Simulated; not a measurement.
# Cs2NaAuCl6, r2SCAN: a self-consistent calculation at fixed positions

Program: an electronic-structure code (development build), plane waves with its own PAW datasets. The cell is a known structure type with other elements put in, at an estimated volume. It was generated, and needn't be a real material.

## Input

Lengths are in Å, energies in eV and positions fractional. Keys for the starting density, mixing and convergence are left out.

```yaml
crystal:
  lattice:
    - [0.0, 5.190354, 5.190354]
    - [5.190354, 0.0, 5.190354]
    - [5.190354, 5.190354, 0.0]
  atoms:
    - { symbol: Cs, position: [0.25, 0.25, 0.25] }
    - { symbol: Cs, position: [0.75, 0.75, 0.75] }
    - { symbol: Na, position: [0.5, 0.5, 0.5] }
    - { symbol: Au, position: [0.0, 0.0, 0.0] }
    - { symbol: Cl, position: [0.23135, 0.76865, 0.76865] }
    - { symbol: Cl, position: [0.76865, 0.23135, 0.76865] }
    - { symbol: Cl, position: [0.76865, 0.23135, 0.23135] }
    - { symbol: Cl, position: [0.23135, 0.76865, 0.23135] }
    - { symbol: Cl, position: [0.76865, 0.76865, 0.23135] }
    - { symbol: Cl, position: [0.23135, 0.23135, 0.76865] }
kpoints:
  mp_grid: { grid: [3, 3, 3], shift: [0.0, 0.0, 0.0] }
magnetization:
  spin_polarized: false
scf:
  occupations: { method: fermi_dirac }
  lower_state_search: "off"
hamiltonian:
  pseudopotentials: { kind: paw }
  xc: r2scan
basis:
  ecutwfc: 500
```

## Result

- Free energy: -32539.5859 eV per cell, -3253.9586 eV per atom (its zero depends on the PAW datasets)
- Energy extrapolated to zero smearing: -32539.4979 eV per cell
- Valence electrons: 88
- k-points at the start of the run: 4
- Spin: not polarised

Electrons near each atom are the smooth valence density's integral over a sphere (radii in Å: Cs 1.40, Na 1.40, Au 1.40, Cl 1.28). The spheres may overlap, only waves up to 11 Å⁻¹ are summed, and the values aren't ionic charges.

| Atom | Electrons |
|---|---|
| Cs 1 | 6.68 |
| Cs 2 | 6.68 |
| Na 3 | 8.25 |
| Au 4 | 17.95 |
| Cl 5 | 6.25 |
| Cl 6 | 6.25 |
| Cl 7 | 6.25 |
| Cl 8 | 6.25 |
| Cl 9 | 6.25 |
| Cl 10 | 6.25 |

Long-wave Fourier components of the smooth valence density, as its integral over the cell times exp(-iG·r), in electrons:

| h k l | d, Å | Re | Im |
|---|---|---|---|
| 0 1 0 | 5.993 | 12.6 | 0.00 |
| 1 0 0 | 5.993 | 12.6 | 0.00 |
| 1 1 1 | 5.993 | 12.6 | 0.00 |
| 0 0 1 | 5.993 | 12.6 | 0.00 |
| 0 1 1 | 5.190 | 23.1 | 0.00 |
| 1 0 1 | 5.190 | 23.1 | 0.00 |
| 1 1 0 | 5.190 | 23.1 | 0.00 |
| 1 -1 0 | 3.670 | 20.4 | 0.00 |
| 1 2 1 | 3.670 | 20.4 | 0.00 |
| 2 1 1 | 3.670 | 20.4 | 0.00 |
| 0 1 -1 | 3.670 | 20.4 | 0.00 |
| 1 0 -1 | 3.670 | 20.4 | 0.00 |
| 1 1 2 | 3.670 | 20.4 | 0.00 |
| 0 2 1 | 3.130 | 4.43 | 0.00 |

This state isn't known to be the ground state.
